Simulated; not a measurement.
# SnSe3Cu2Hg, r2SCAN: a self-consistent calculation at fixed positions

Program: an electronic-structure code (development build), plane waves with its own PAW datasets. The cell is a crystal's, with a point defect. It was generated, and needn't be a real material.

## Input

Lengths are in Å, energies in eV and positions fractional. Keys for the starting density, mixing and convergence are left out.

```yaml
crystal:
  lattice:
    - [0.021239, 5.749295, -0.002282]
    - [5.810053, 0.021239, -0.054727]
    - [2.969247, 2.887502, -5.865926]
  atoms:
    - { symbol: Sn, position: [0.473027, 0.520263, 0.976537] }
    - { symbol: Se, position: [0.401501, 0.354779, 0.747175] }
    - { symbol: Se, position: [0.595039, 0.153092, 0.244629] }
    - { symbol: Se, position: [0.847201, 0.859774, 0.724192] }
    - { symbol: Cu, position: [0.785024, 0.237734, 0.504095] }
    - { symbol: Cu, position: [0.234433, 0.75584, 0.528389] }
    - { symbol: Hg, position: [0.946195, 0.964189, 0.024397] }
kpoints:
  mp_grid: { grid: [4, 4, 3], shift: [0.0, 0.0, 0.5] }
magnetization:
  spin_polarized: false
scf:
  occupations: { method: methfessel_paxton, width: 0.2124 }
  lower_state_search: "off"
hamiltonian:
  pseudopotentials: { kind: paw }
  xc: r2scan
basis:
  ecutwfc: 500
```

## Result

- Free energy: -49562.5263 eV per cell, -7080.3609 eV per atom (its zero depends on the PAW datasets)
- Energy extrapolated to zero smearing: -49562.5294 eV per cell
- Valence electrons: 120
- k-points at the start of the run: 26
- Spin: not polarised

Electrons near each atom are the smooth valence density's integral over a sphere (radii in Å: Sn 1.40, Se 1.40, Cu 1.40, Hg 1.40). The spheres may overlap, only waves up to 11 Å⁻¹ are summed, and the values aren't ionic charges.

| Atom | Electrons |
|---|---|
| Sn 1 | 12.43 |
| Se 2 | 15.16 |
| Se 3 | 15.10 |
| Se 4 | 15.32 |
| Cu 5 | 18.40 |
| Cu 6 | 18.32 |
| Hg 7 | 18.51 |

Long-wave Fourier components of the smooth valence density, as its integral over the cell times exp(-iG·r), in electrons:

| h k l | d, Å | Re | Im |
|---|---|---|---|
| 0 0 1 | 5.837 | -8.02 | 16.7 |
| 0 1 1 | 5.240 | -11.0 | -8.28 |
| 0 1 0 | 5.163 | 15.4 | -6.41 |
| 1 0 1 | 5.159 | 6.19 | 6.56 |
| 1 0 0 | 5.156 | -4.63 | 14.3 |
| 1 1 1 | 4.101 | -20.0 | 8.11 |
| 1 -1 0 | 4.071 | 6.05 | 0.03 |
| 1 1 2 | 3.377 | 58.7 | -34.2 |
| 1 -1 -1 | 3.359 | 50.2 | -28.1 |
| 1 1 0 | 3.334 | 47.8 | 40.9 |
| 1 -1 1 | 3.320 | 46.9 | 30.8 |
| 0 1 2 | 3.261 | 6.41 | 3.99 |
| 1 0 2 | 3.223 | 21.3 | -13.2 |
| 1 0 -1 | 3.221 | -8.84 | -2.12 |

This state isn't known to be the ground state.
